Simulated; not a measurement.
# ReAg2Cl6, PBE: a self-consistent calculation at fixed positions

Program: an electronic-structure code (development build), plane waves with its own PAW datasets. The cell is disordered. It was generated, and needn't be a real material.

## Input

Lengths are in Å, energies in eV and positions fractional. Keys for the starting density, mixing and convergence are left out.

```yaml
crystal:
  lattice:
    - [6.288647, 0.786316, -0.687052]
    - [-0.619524, 5.247423, -0.302363]
    - [0.822728, -0.117345, 6.566486]
  atoms:
    - { symbol: Re, position: [0.484606, 0.780985, 0.788759] }
    - { symbol: Ag, position: [0.027729, 0.522572, 0.921664] }
    - { symbol: Ag, position: [0.546054, 0.317606, 0.095469] }
    - { symbol: Cl, position: [0.599007, 0.842688, 0.303249] }
    - { symbol: Cl, position: [0.845763, 0.475066, 0.432149] }
    - { symbol: Cl, position: [0.251265, 0.595608, 0.402419] }
    - { symbol: Cl, position: [0.49934, 0.252544, 0.562302] }
    - { symbol: Cl, position: [0.179789, 0.08192, 0.324601] }
    - { symbol: Cl, position: [0.906162, 0.027608, 0.693366] }
kpoints:
  mp_grid: { grid: [3, 4, 3], shift: [0.0, 0.5, 0.0] }
magnetization:
  spin_polarized: false
scf:
  occupations: { method: fermi_dirac }
  lower_state_search: "off"
hamiltonian:
  pseudopotentials: { kind: paw }
  xc: pbe
basis:
  ecutwfc: 420
```

## Result

- Free energy: -32515.7064 eV per cell, -3612.8563 eV per atom (its zero depends on the PAW datasets)
- Energy extrapolated to zero smearing: -32515.4450 eV per cell
- Valence electrons: 95
- k-points at the start of the run: 18
- Spin: not polarised

Electrons near each atom are the smooth valence density's integral over a sphere (radii in Å: Re 1.40, Ag 1.40, Cl 1.28). The spheres may overlap, only waves up to 11 Å⁻¹ are summed, and the values aren't ionic charges.

| Atom | Electrons |
|---|---|
| Re 1 | 12.81 |
| Ag 2 | 17.67 |
| Ag 3 | 17.72 |
| Cl 4 | 6.05 |
| Cl 5 | 6.03 |
| Cl 6 | 6.01 |
| Cl 7 | 6.03 |
| Cl 8 | 6.03 |
| Cl 9 | 6.02 |

Long-wave Fourier components of the smooth valence density, as its integral over the cell times exp(-iG·r), in electrons:

| h k l | d, Å | Re | Im |
|---|---|---|---|
| 0 0 1 | 6.592 | 9.63 | 1.83 |
| 1 0 0 | 6.373 | -12.1 | 1.07 |
| 0 1 0 | 5.271 | -17.2 | -3.25 |
| 1 0 1 | 4.616 | -0.97 | 9.34 |
| 1 0 -1 | 4.549 | -0.18 | -6.42 |
| 0 1 -1 | 4.308 | -1.36 | -4.85 |
| 1 1 0 | 4.091 | -5.03 | 5.39 |
| 1 -1 0 | 4.034 | -14.0 | -3.33 |
| 0 1 1 | 3.949 | -27.2 | -3.26 |
| 1 1 -1 | 3.572 | -9.53 | 14.2 |
| 1 -1 1 | 3.566 | -25.0 | -14.4 |
| 1 1 1 | 3.386 | 0.44 | 3.40 |
| 1 -1 -1 | 3.328 | 5.43 | 1.66 |
| 0 0 2 | 3.296 | 2.64 | 9.64 |

This state isn't known to be the ground state.
